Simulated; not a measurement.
# Si2HgPdH3Eu, PBE: a self-consistent calculation at fixed positions

Program: an electronic-structure code (development build), plane waves with its own PAW datasets. The cell is a stack of two films. It was generated, and needn't be a real material.

## Input

Lengths are in Å, energies in eV and positions fractional. Keys for the starting density, mixing and convergence are left out.

```yaml
crystal:
  lattice:
    - [3.63861, 0.053953, -0.010009]
    - [0.796557, -3.919459, -0.110198]
    - [-0.020209, 0.189281, 7.210167]
  atoms:
    - { symbol: Si, position: [0.565546, 0.042816, 0.368583] }
    - { symbol: Si, position: [0.968626, 0.197144, 0.075223] }
    - { symbol: Hg, position: [0.269322, 0.60754, 0.223591] }
    - { symbol: Pd, position: [0.936472, 0.674664, 0.597417] }
    - { symbol: H, position: [0.944608, 0.183267, 0.595365] }
    - { symbol: H, position: [0.43761, 0.677549, 0.592379] }
    - { symbol: H, position: [0.943614, 0.681524, 0.849213] }
    - { symbol: Eu, position: [0.448215, 0.179428, 0.856887] }
kpoints:
  mp_grid: { grid: [5, 5, 3], shift: [0.5, 0.5, 0.5] }
magnetization:
  spin_polarized: false
scf:
  occupations: { method: fermi_dirac }
  lower_state_search: "off"
hamiltonian:
  pseudopotentials: { kind: paw }
  xc: pbe
basis:
  ecutwfc: 420
```

## Result

- Free energy: -30862.6624 eV per cell, -3857.8328 eV per atom (its zero depends on the PAW datasets)
- Energy extrapolated to zero smearing: -30862.2828 eV per cell
- Valence electrons: 66
- k-points at the start of the run: 38
- Spin: not polarised

Electrons near each atom are the smooth valence density's integral over a sphere (radii in Å: Si 1.40, Hg 1.40, Pd 1.40, H 0.66, Eu 1.40). The spheres may overlap, only waves up to 11 Å⁻¹ are summed, and the values aren't ionic charges.

| Atom | Electrons |
|---|---|
| Si 1 | 3.33 |
| Si 2 | 3.90 |
| Hg 3 | 18.99 |
| Pd 4 | 17.50 |
| H 5 | 0.59 |
| H 6 | 0.65 |
| H 7 | 0.62 |
| Eu 8 | 15.12 |

Long-wave Fourier components of the smooth valence density, as its integral over the cell times exp(-iG·r), in electrons:

| h k l | d, Å | Re | Im |
|---|---|---|---|
| 0 0 1 | 7.202 | -1.42 | 1.29 |
| 0 1 0 | 3.927 | -10.8 | 9.24 |
| 0 0 2 | 3.601 | -10.2 | -6.56 |
| 1 0 0 | 3.576 | 0.83 | -11.3 |
| 0 1 -1 | 3.528 | -2.93 | -24.5 |
| 0 1 1 | 3.372 | 13.2 | -5.22 |
| 1 0 1 | 3.209 | -25.9 | -6.61 |
| 1 0 -1 | 3.197 | -0.35 | -9.41 |
| 1 1 0 | 2.927 | -6.34 | 21.9 |
| 1 1 -1 | 2.746 | 4.91 | 16.9 |
| 0 1 -2 | 2.728 | -12.1 | -14.0 |
| 1 1 1 | 2.678 | 3.08 | -17.1 |
| 0 1 2 | 2.586 | 23.0 | 8.47 |
| 1 0 2 | 2.544 | 8.73 | -4.30 |

This state isn't known to be the ground state.
